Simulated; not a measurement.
# Gd2S4Rb2, PBE: a self-consistent calculation at fixed positions

Program: an electronic-structure code (development build), plane waves with its own PAW datasets. The cell matches entry 4030796 of the Crystallography Open Database, at 1.024 times its volume per atom.

## Input

Lengths are in Å, energies in eV and positions fractional. Keys for the starting density, mixing and convergence are left out.

```yaml
crystal:
  lattice:
    - [0.0, 2.39202628, 15.3897138]
    - [-2.07156391, -1.19602322, 15.3897138]
    - [2.07156391, -1.19602322, 15.3897138]
  atoms:
    - { symbol: Gd, position: [0.25, 0.25, 0.25], spin: 7.0 }
    - { symbol: Gd, position: [0.75, 0.75, 0.75], spin: -7.0 }
    - { symbol: S, position: [0.116, 0.116, 0.116] }
    - { symbol: S, position: [0.616, 0.616, 0.616] }
    - { symbol: S, position: [0.384, 0.384, 0.384] }
    - { symbol: S, position: [0.884, 0.884, 0.884] }
    - { symbol: Rb, position: [0.0, 0.0, 0.0] }
    - { symbol: Rb, position: [0.5, 0.5, 0.5] }
kpoints:
  mp_grid: { grid: [5, 5, 5], shift: [0.0, 0.0, 0.0] }
magnetization:
  spin_polarized: true
scf:
  occupations: { method: fermi_dirac, width: 0.0246 }
hamiltonian:
  pseudopotentials: { kind: paw }
  xc: pbe
basis:
  ecutwfc: 420
```

## Result

- Free energy: -28822.3108 eV per cell, -3602.7889 eV per atom (its zero depends on the PAW datasets)
- Energy extrapolated to zero smearing: -28822.3108 eV per cell
- Valence electrons: 78
- k-points at the start of the run: 19
- Spin: collinear
- Total spin moment of the cell: about 0.0 μB

Electrons near each atom are the smooth valence density's integral over a sphere (radii in Å: Gd 1.40, S 1.32, Rb 1.40). The spheres may overlap, only waves up to 11 Å⁻¹ are summed, and the values aren't ionic charges. The spin moments are the program's own, from other spheres that don't overlap.

| Atom | Electrons | Spin moment, μB |
|---|---|---|
| Gd 1 | 15.61 | 6.90 |
| Gd 2 | 15.61 | -6.90 |
| S 3 | 5.36 | 0.01 |
| S 4 | 5.36 | -0.01 |
| S 5 | 5.36 | 0.01 |
| S 6 | 5.36 | -0.01 |
| Rb 7 | 7.48 | 0.00 |
| Rb 8 | 7.48 | 0.00 |

Long-wave Fourier components of the smooth valence density, as its integral over the cell times exp(-iG·r), in electrons:

| h k l | d, Å | Re | Im |
|---|---|---|---|
| 2 2 2 | 7.695 | -24.1 | 0.00 |
| 4 4 4 | 3.847 | 23.7 | 0.00 |
| 1 1 0 | 3.546 | -11.8 | 0.00 |
| 1 0 1 | 3.546 | -11.8 | 0.00 |
| 0 1 1 | 3.546 | -11.8 | 0.00 |
| 1 2 1 | 3.426 | 19.8 | 0.00 |
| 1 1 2 | 3.426 | 19.8 | 0.00 |
| 2 1 1 | 3.426 | 19.8 | 0.00 |
| 2 3 3 | 3.047 | 39.6 | 0.00 |
| 3 3 2 | 3.047 | 39.6 | 0.00 |
| 3 2 3 | 3.047 | 39.6 | 0.00 |
| 3 4 3 | 2.833 | -6.89 | 0.00 |
| 3 3 4 | 2.833 | -6.89 | 0.00 |
| 4 3 3 | 2.833 | -6.89 | 0.00 |

This state isn't known to be the ground state.
